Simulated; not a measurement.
# Rb4Zn2P4, a composed functional: a self-consistent calculation at fixed positions

Program: an electronic-structure code (development build), plane waves with its own PAW datasets. The cell is a known structure type with other elements put in, then strained and with its atoms displaced. It was generated, and needn't be a real material.

## Input

Lengths are in Å, energies in eV and positions fractional. Keys for the starting density, mixing and convergence are left out.

```yaml
crystal:
  lattice:
    - [-0.035239, -0.043772, 6.746005]
    - [6.903097, -0.016096, -0.037286]
    - [3.453553, 6.720494, -3.436576]
  atoms:
    - { symbol: Rb, position: [0.33149, 0.843238, 0.668702] }
    - { symbol: Rb, position: [0.65888, 0.179496, 0.328354] }
    - { symbol: Rb, position: [0.147689, 0.580908, 0.232914] }
    - { symbol: Rb, position: [0.892556, 0.435534, 0.743017] }
    - { symbol: Zn, position: [0.250551, 0.97998, 0.034311] }
    - { symbol: Zn, position: [0.769425, 0.969156, 0.006191] }
    - { symbol: P, position: [0.129926, 0.075129, 0.208428] }
    - { symbol: P, position: [0.85991, 0.881716, 0.766202] }
    - { symbol: P, position: [0.369464, 0.311421, 0.751667] }
    - { symbol: P, position: [0.601365, 0.682168, 0.201461] }
kpoints:
  mp_grid: { grid: [3, 3, 3], shift: [0.5, 0.5, 0.0] }
magnetization:
  spin_polarized: false
scf:
  occupations: { method: cold, width: 0.0238 }
  lower_state_search: "off"
hamiltonian:
  pseudopotentials: { kind: paw }
  xc:
    exchange: { pbe: { weight: 1.0, kappa: 0.723, mu: 0.1061 } }
    correlation: pbe
basis:
  ecutwfc: 420
```

## Result

- Free energy: -22261.4906 eV per cell, -2226.1491 eV per atom (its zero depends on the PAW datasets)
- Energy extrapolated to zero smearing: -22261.4901 eV per cell
- Valence electrons: 80
- k-points at the start of the run: 14
- Spin: not polarised

Electrons near each atom are the smooth valence density's integral over a sphere (radii in Å: Rb 1.40, Zn 1.40, P 1.39). The spheres may overlap, only waves up to 11 Å⁻¹ are summed, and the values aren't ionic charges.

| Atom | Electrons |
|---|---|
| Rb 1 | 7.48 |
| Rb 2 | 7.48 |
| Rb 3 | 7.52 |
| Rb 4 | 7.49 |
| Zn 5 | 11.27 |
| Zn 6 | 11.09 |
| P 7 | 4.35 |
| P 8 | 4.16 |
| P 9 | 3.98 |
| P 10 | 4.16 |

Long-wave Fourier components of the smooth valence density, as its integral over the cell times exp(-iG·r), in electrons:

| h k l | d, Å | Re | Im |
|---|---|---|---|
| 0 0 1 | 6.706 | 17.9 | -2.47 |
| 0 1 0 | 6.149 | 18.9 | 4.47 |
| 0 1 1 | 6.126 | 16.5 | 2.16 |
| 1 0 -1 | 6.058 | 7.05 | -2.04 |
| 1 0 0 | 5.994 | 3.11 | -1.93 |
| 1 -1 -1 | 4.850 | 6.41 | 0.60 |
| 1 1 0 | 4.799 | 1.52 | 0.33 |
| 1 -1 -2 | 3.942 | 10.7 | 0.82 |
| 1 1 -1 | 3.926 | -8.56 | 3.99 |
| 1 -1 0 | 3.919 | -9.06 | -0.94 |
| 1 1 1 | 3.879 | 4.46 | -3.88 |
| 0 1 -1 | 3.761 | 17.2 | 6.32 |
| 1 0 -2 | 3.749 | 8.98 | 2.55 |
| 0 1 2 | 3.744 | 31.1 | -1.50 |

This state isn't known to be the ground state.
